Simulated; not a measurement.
# Cr2Na2Se4, PBE +U: a self-consistent calculation at fixed positions

Program: an electronic-structure code (development build), plane waves with its own PAW datasets. The cell is a known structure type with other elements put in, at an estimated volume. It was generated, and needn't be a real material.

## Input

Lengths are in Å, energies in eV and positions fractional. Keys for the starting density, mixing and convergence are left out.

```yaml
crystal:
  lattice:
    - [0.933759, -5.388214, 3.107578]
    - [-0.933759, 1.630442, 3.107578]
    - [7.061394, 0.0, 0.0]
  atoms:
    - { symbol: Cr, position: [0.0, 0.0, 0.0] }
    - { symbol: Cr, position: [0.5, 0.5, 0.0] }
    - { symbol: Na, position: [0.25, 0.25, 0.5] }
    - { symbol: Na, position: [0.75, 0.75, 0.5] }
    - { symbol: Se, position: [0.368, 0.896, 0.792] }
    - { symbol: Se, position: [0.868, 0.396, 0.792] }
    - { symbol: Se, position: [0.132, 0.604, 0.208] }
    - { symbol: Se, position: [0.632, 0.104, 0.208] }
kpoints:
  mp_grid: { grid: [3, 5, 3], shift: [0.5, 0.0, 0.5] }
magnetization:
  spin_polarized: true
scf:
  occupations: { method: gaussian, width: 0.0996 }
hamiltonian:
  pseudopotentials: { kind: paw }
  xc: pbe
  hubbard:
    projectors: all-electron-ortho-atomic
    sites:
      - { species: Cr, l: d, u_eff: 3.28 }
      - { species: Se, l: p, u_eff: 0.0 }
    v: [{ species: [Cr, Se], l: [d, p], v: 1.03, r_cut: 3.027 }]
total_charge: 1
basis:
  ecutwfc: 420
```

## Result

- Free energy: -31618.0234 eV per cell, -3952.2529 eV per atom (its zero depends on the PAW datasets)
- Energy extrapolated to zero smearing: -31618.0165 eV per cell
- Valence electrons: 109
- k-points at the start of the run: 23
- Spin: collinear
- Total spin moment of the cell: about 5.3 μB

Electrons near each atom are the smooth valence density's integral over a sphere (radii in Å: Cr 1.40, Na 1.40, Se 1.40). The spheres may overlap, only waves up to 11 Å⁻¹ are summed, and the values aren't ionic charges. The spin moments are the program's own, from other spheres that don't overlap.

| Atom | Electrons | Spin moment, μB |
|---|---|---|
| Cr 1 | 13.28 | 2.90 |
| Cr 2 | 13.28 | 2.90 |
| Na 3 | 8.29 | -0.01 |
| Na 4 | 8.29 | -0.01 |
| Se 5 | 15.05 | -0.20 |
| Se 6 | 15.05 | -0.20 |
| Se 7 | 15.05 | -0.20 |
| Se 8 | 15.05 | -0.20 |

Long-wave Fourier components of the smooth valence density, as its integral over the cell times exp(-iG·r), in electrons:

| h k l | d, Å | Re | Im |
|---|---|---|---|
| 0 0 1 | 6.743 | 24.2 | 0.00 |
| 0 0 2 | 3.372 | -6.44 | 0.00 |
| 1 1 0 | 3.108 | 1.70 | 0.00 |
| 1 -1 1 | 3.108 | 1.70 | 0.00 |
| 2 0 0 | 3.108 | 1.70 | 0.00 |
| 1 -1 0 | 3.003 | -11.0 | 0.00 |
| 1 1 -1 | 3.003 | -11.0 | 0.00 |
| 2 0 1 | 3.003 | -11.0 | 0.00 |
| 1 1 1 | 2.671 | 67.5 | 0.00 |
| 1 -1 2 | 2.671 | 67.5 | 0.00 |
| 2 0 -1 | 2.671 | 67.5 | 0.00 |
| 1 -1 -1 | 2.483 | -12.1 | 0.00 |
| 1 1 -2 | 2.483 | -12.1 | 0.00 |
| 2 0 2 | 2.483 | -12.1 | 0.00 |

This state isn't known to be the ground state.
